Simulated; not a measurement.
# ErSe, PBE: a self-consistent calculation at fixed positions

Program: an electronic-structure code (development build), plane waves with its own PAW datasets. The cell is a known structure type with other elements put in, then strained and with its atoms displaced. It was generated, and needn't be a real material.

## Input

Lengths are in Å, energies in eV and positions fractional. Keys for the starting density, mixing and convergence are left out.

```yaml
crystal:
  lattice:
    - [-0.05078, 3.127439, 2.916212]
    - [3.034065, -0.027947, 2.893379]
    - [2.958203, 3.028744, 0.047915]
  atoms:
    - { symbol: Er, position: [0.000304, 0.013481, 0.990772] }
    - { symbol: Se, position: [0.515057, 0.498543, 0.484399] }
kpoints:
  mp_grid: { grid: [5, 5, 5], shift: [0.0, 0.0, 0.5] }
magnetization:
  spin_polarized: false
scf:
  occupations: { method: fermi_dirac }
  lower_state_search: "off"
hamiltonian:
  pseudopotentials: { kind: paw }
  xc: pbe
basis:
  ecutwfc: 420
```

## Result

- Free energy: -17559.1179 eV per cell, -8779.5589 eV per atom (its zero depends on the PAW datasets)
- Energy extrapolated to zero smearing: -17558.8389 eV per cell
- Valence electrons: 38
- k-points at the start of the run: 63
- Spin: not polarised

Electrons near each atom are the smooth valence density's integral over a sphere (radii in Å: Er 1.40, Se 1.40). The spheres may overlap, only waves up to 11 Å⁻¹ are summed, and the values aren't ionic charges.

| Atom | Electrons |
|---|---|
| Er 1 | 19.97 |
| Se 2 | 15.14 |

Long-wave Fourier components of the smooth valence density, as its integral over the cell times exp(-iG·r), in electrons:

| h k l | d, Å | Re | Im |
|---|---|---|---|
| 1 0 0 | 3.520 | 4.00 | 1.11 |
| 0 1 0 | 3.485 | 3.88 | -1.46 |
| 1 1 1 | 3.448 | 3.92 | -0.60 |
| 0 0 1 | 3.374 | 3.93 | -0.25 |
| 1 0 1 | 3.089 | 26.0 | 0.87 |
| 0 1 1 | 3.019 | 25.6 | 0.79 |
| 1 1 0 | 2.880 | 24.7 | -2.13 |
| 1 -1 0 | 2.206 | 19.9 | 0.06 |
| 2 1 1 | 2.132 | 19.3 | -1.01 |
| 1 1 2 | 2.116 | 19.1 | 1.23 |
| 1 2 1 | 2.094 | 18.9 | -1.05 |
| 0 1 -1 | 2.082 | 18.7 | -2.25 |
| 1 0 -1 | 2.075 | 18.6 | -2.18 |
| 2 0 1 | 1.879 | 2.39 | 1.18 |

This state isn't known to be the ground state.
